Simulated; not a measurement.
# BaMg4Si3, HSE06: a self-consistent calculation at fixed positions

Program: an electronic-structure code (development build), plane waves with its own PAW datasets. The cell is strained, with displaced atoms. It was generated, and needn't be a real material.

## Input

Lengths are in Å, energies in eV and positions fractional. Keys for the starting density, mixing and convergence are left out.

```yaml
crystal:
  lattice:
    - [4.583882, -0.002468, -0.004264]
    - [-0.002468, 4.572064, 0.001525]
    - [-0.007966, 0.002848, 8.583966]
  atoms:
    - { symbol: Ba, position: [0.995347, 0.993296, 0.005455] }
    - { symbol: Mg, position: [0.038389, 0.536916, 0.310661] }
    - { symbol: Mg, position: [0.527208, 0.012778, 0.319258] }
    - { symbol: Mg, position: [0.998756, 0.448096, 0.708797] }
    - { symbol: Mg, position: [0.481698, 0.990929, 0.660906] }
    - { symbol: Si, position: [0.003591, 0.024358, 0.506372] }
    - { symbol: Si, position: [0.512703, 0.44488, 0.113227] }
    - { symbol: Si, position: [0.544647, 0.472077, 0.885686] }
kpoints:
  mp_grid: { grid: [3, 3, 1], shift: [0, 0, 0] }
magnetization:
  spin_polarized: false
scf:
  occupations: { method: fermi_dirac, width: 0.0178 }
hamiltonian:
  pseudopotentials: { kind: paw }
  xc: hse06
basis:
  ecutwfc: 420
```

## Result

The hybrid ran on the mesh above. Its free energy and density were then corrected to a 4×4×2 mesh, by adding the change that a PBE run showed between the two meshes.

- Free energy: -15559.9426 eV per cell, -1944.9928 eV per atom (its zero depends on the PAW datasets)
- Valence electrons: 62
- k-points at the start of the run: 5
- Spin: not polarised

Electrons near each atom are the smooth valence density's integral over a sphere (radii in Å: Ba 1.40, Mg 1.40, Si 1.40). The spheres may overlap, only waves up to 11 Å⁻¹ are summed, and the values aren't ionic charges.

| Atom | Electrons |
|---|---|
| Ba 1 | 7.45 |
| Mg 2 | 8.90 |
| Mg 3 | 8.95 |
| Mg 4 | 8.99 |
| Mg 5 | 8.94 |
| Si 6 | 3.32 |
| Si 7 | 3.66 |
| Si 8 | 3.66 |

Long-wave Fourier components of the smooth valence density, as the integral over the cell of the density times exp(-iG·r), in electrons:

| h k l | d, Å | Re | Im |
|---|---|---|---|
| 0 0 1 | 8.584 | -4.49 | -0.33 |
| 1 0 0 | 4.584 | 3.65 | -0.45 |
| 0 1 0 | 4.572 | 4.36 | -2.36 |
| 0 0 2 | 4.292 | -13.3 | -0.08 |
| 1 0 -1 | 4.047 | 2.79 | 0.50 |
| 1 0 1 | 4.040 | 2.61 | 2.25 |
| 0 1 1 | 4.037 | 0.41 | -0.98 |
| 0 1 -1 | 4.034 | -5.61 | 0.46 |
| 1 -1 0 | 3.239 | -21.2 | 1.55 |
| 1 1 0 | 3.235 | -19.9 | 1.73 |
| 1 0 -2 | 3.136 | 1.77 | -1.08 |
| 0 1 2 | 3.130 | 6.15 | -1.96 |
| 1 0 2 | 3.130 | 0.23 | 2.85 |
| 0 1 -2 | 3.128 | 9.57 | 3.78 |

This state isn't known to be the ground state.
